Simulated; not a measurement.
# Al8Ce4, PBE: a self-consistent calculation at fixed positions

Program: an electronic-structure code (development build), plane waves with its own PAW datasets. The cell matches entry 1540243 of the Crystallography Open Database, at 0.973 times its volume per atom.

## Input

Lengths are in Å, energies in eV and positions fractional. Keys for the starting density, mixing and convergence are left out.

```yaml
crystal:
  lattice:
    - [3.98845368, 3.98845368, 7.97690736]
    - [7.97690736, 3.98845368, 3.98845368]
    - [3.98845368, 7.97690736, 3.98845368]
  atoms:
    - { symbol: Al, position: [0.3125, 0.3125, 0.3125] }
    - { symbol: Al, position: [0.8125, 0.8125, 0.8125] }
    - { symbol: Al, position: [0.0625, 0.5625, 0.0625] }
    - { symbol: Al, position: [0.5625, 0.0625, 0.5625] }
    - { symbol: Al, position: [0.0625, 0.5625, 0.5625] }
    - { symbol: Al, position: [0.5625, 0.0625, 0.0625] }
    - { symbol: Al, position: [0.0625, 0.0625, 0.5625] }
    - { symbol: Al, position: [0.5625, 0.5625, 0.0625] }
    - { symbol: Ce, position: [0.0, 0.0, 0.0], spin: 1.0 }
    - { symbol: Ce, position: [0.5, 0.5, 0.5], spin: -1.0 }
    - { symbol: Ce, position: [0.125, 0.125, 0.125], spin: 1.0 }
    - { symbol: Ce, position: [0.625, 0.625, 0.625], spin: -1.0 }
kpoints:
  mp_grid: { grid: [4, 4, 4], shift: [0.0, 0.0, 0.0] }
magnetization:
  spin_polarized: true
scf:
  occupations: { method: fermi_dirac }
hamiltonian:
  pseudopotentials: { kind: paw }
  xc: pbe
basis:
  ecutwfc: 420
```

## Result

- Free energy: -30608.3030 eV per cell, -2550.6919 eV per atom (its zero depends on the PAW datasets)
- Energy extrapolated to zero smearing: -30607.9068 eV per cell
- Valence electrons: 72
- k-points at the start of the run: 13
- Spin: collinear
- Total spin moment of the cell: about -3.4 μB

Electrons near each atom are the smooth valence density's integral over a sphere (radii in Å: Al 1.40, Ce 1.40). The spheres may overlap, only waves up to 11 Å⁻¹ are summed, and the values aren't ionic charges. The spin moments are the program's own, from other spheres that don't overlap.

| Atom | Electrons | Spin moment, μB |
|---|---|---|
| Al 1 | 2.13 | 0.00 |
| Al 2 | 2.13 | 0.00 |
| Al 3 | 2.13 | 0.00 |
| Al 4 | 2.13 | 0.00 |
| Al 5 | 2.13 | 0.00 |
| Al 6 | 2.13 | 0.00 |
| Al 7 | 2.13 | 0.00 |
| Al 8 | 2.13 | 0.00 |
| Ce 9 | 9.41 | -0.71 |
| Ce 10 | 9.41 | -0.71 |
| Ce 11 | 9.41 | -0.71 |
| Ce 12 | 9.41 | -0.71 |

Long-wave Fourier components of the smooth valence density, as its integral over the cell times exp(-iG·r), in electrons:

| h k l | d, Å | Re | Im |
|---|---|---|---|
| 0 1 1 | 4.606 | 11.1 | -11.1 |
| 1 0 1 | 4.606 | 11.1 | -11.1 |
| 1 1 0 | 4.606 | 11.1 | -11.1 |
| 2 2 2 | 4.606 | 11.1 | 11.1 |
| 1 0 -1 | 2.820 | 16.1 | 0.00 |
| 1 -1 0 | 2.820 | 16.1 | 0.00 |
| 0 1 -1 | 2.820 | 16.1 | 0.00 |
| 3 3 2 | 2.820 | 16.1 | 0.00 |
| 2 3 3 | 2.820 | 16.1 | 0.00 |
| 3 2 3 | 2.820 | 16.1 | 0.00 |
| 2 0 0 | 2.405 | 5.94 | -5.94 |
| 3 1 2 | 2.405 | 5.93 | 5.93 |
| 3 2 1 | 2.405 | 5.93 | 5.93 |
| 4 3 3 | 2.405 | 5.94 | -5.94 |

This state isn't known to be the ground state. An open f shell has many self-consistent states, and a run often ends in a higher one.
